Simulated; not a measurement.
# P6Zn6Pr2, PBE: a self-consistent calculation at fixed positions

Program: an electronic-structure code (development build), plane waves with its own PAW datasets. The cell is a slab in vacuum. It was generated, and needn't be a real material.

## Input

Lengths are in Å, energies in eV and positions fractional. Keys for the starting density, mixing and convergence are left out.

```yaml
crystal:
  lattice:
    - [3.953975, 0.0, 0.0]
    - [0.04118, 19.496844, 0.0]
    - [0.0, 0.0, 15.034129]
  atoms:
    - { symbol: P, position: [0.75409, 0.594719, 0.190108] }
    - { symbol: P, position: [0.773906, 0.087933, 0.03778] }
    - { symbol: P, position: [0.770454, 0.914419, 0.18688] }
    - { symbol: P, position: [0.757356, 0.414106, 0.042712] }
    - { symbol: Zn, position: [0.741917, 0.131007, 0.190201] }
    - { symbol: Zn, position: [0.744748, 0.634435, 0.038648] }
    - { symbol: Zn, position: [0.726805, 0.365566, 0.199576] }
    - { symbol: Zn, position: [0.723199, 0.862558, 0.029747] }
    - { symbol: Zn, position: [0.795898, 0.760744, 0.181206] }
    - { symbol: Zn, position: [0.734635, 0.246173, 0.031154] }
    - { symbol: P, position: [0.792434, 0.251839, 0.199324] }
    - { symbol: P, position: [0.760002, 0.752166, 0.046502] }
    - { symbol: Pr, position: [0.258545, 0.997633, 0.119083] }
    - { symbol: Pr, position: [0.258151, 0.499919, 0.110479] }
kpoints:
  mp_grid: { grid: [5, 1, 1], shift: [0.5, 0.0, 0.0] }
magnetization:
  spin_polarized: false
scf:
  occupations: { method: fermi_dirac }
  lower_state_search: "off"
hamiltonian:
  pseudopotentials: { kind: paw }
  xc: pbe
basis:
  ecutwfc: 420
```

## Result

- Free energy: -38310.2394 eV per cell, -2736.4457 eV per atom (its zero depends on the PAW datasets)
- Energy extrapolated to zero smearing: -38309.7494 eV per cell
- Valence electrons: 128
- k-points at the start of the run: 3
- Spin: not polarised

Electrons near each atom are the smooth valence density's integral over a sphere (radii in Å: P 1.39, Zn 1.40, Pr 1.40). The spheres may overlap, only waves up to 11 Å⁻¹ are summed, and the values aren't ionic charges.

| Atom | Electrons |
|---|---|
| P 1 | 4.22 |
| P 2 | 4.23 |
| P 3 | 4.34 |
| P 4 | 4.31 |
| Zn 5 | 11.09 |
| Zn 6 | 11.16 |
| Zn 7 | 11.12 |
| Zn 8 | 11.19 |
| Zn 9 | 11.19 |
| Zn 10 | 10.79 |
| P 11 | 4.33 |
| P 12 | 4.79 |
| Pr 13 | 10.41 |
| Pr 14 | 10.39 |

Long-wave Fourier components of the smooth valence density, as its integral over the cell times exp(-iG·r), in electrons:

| h k l | d, Å | Re | Im |
|---|---|---|---|
| 0 1 0 | 19.497 | 1.23 | 0.63 |
| 0 0 1 | 15.034 | 85.2 | -73.8 |
| 0 1 1 | 11.906 | -2.91 | 4.29 |
| 0 1 -1 | 11.906 | 4.45 | 5.81 |
| 0 2 0 | 9.748 | -5.74 | 1.19 |
| 0 2 1 | 8.179 | -1.70 | 0.97 |
| 0 2 -1 | 8.179 | -3.82 | -1.22 |
| 0 0 2 | 7.517 | 10.6 | -73.3 |
| 0 1 2 | 7.014 | 1.13 | 9.34 |
| 0 1 -2 | 7.014 | -2.32 | 10.9 |
| 0 3 0 | 6.499 | -2.36 | -0.48 |
| 0 3 1 | 5.965 | -11.3 | 6.02 |
| 0 3 -1 | 5.965 | 5.66 | 5.95 |
| 0 2 2 | 5.953 | -1.48 | -6.51 |

This state isn't known to be the ground state.
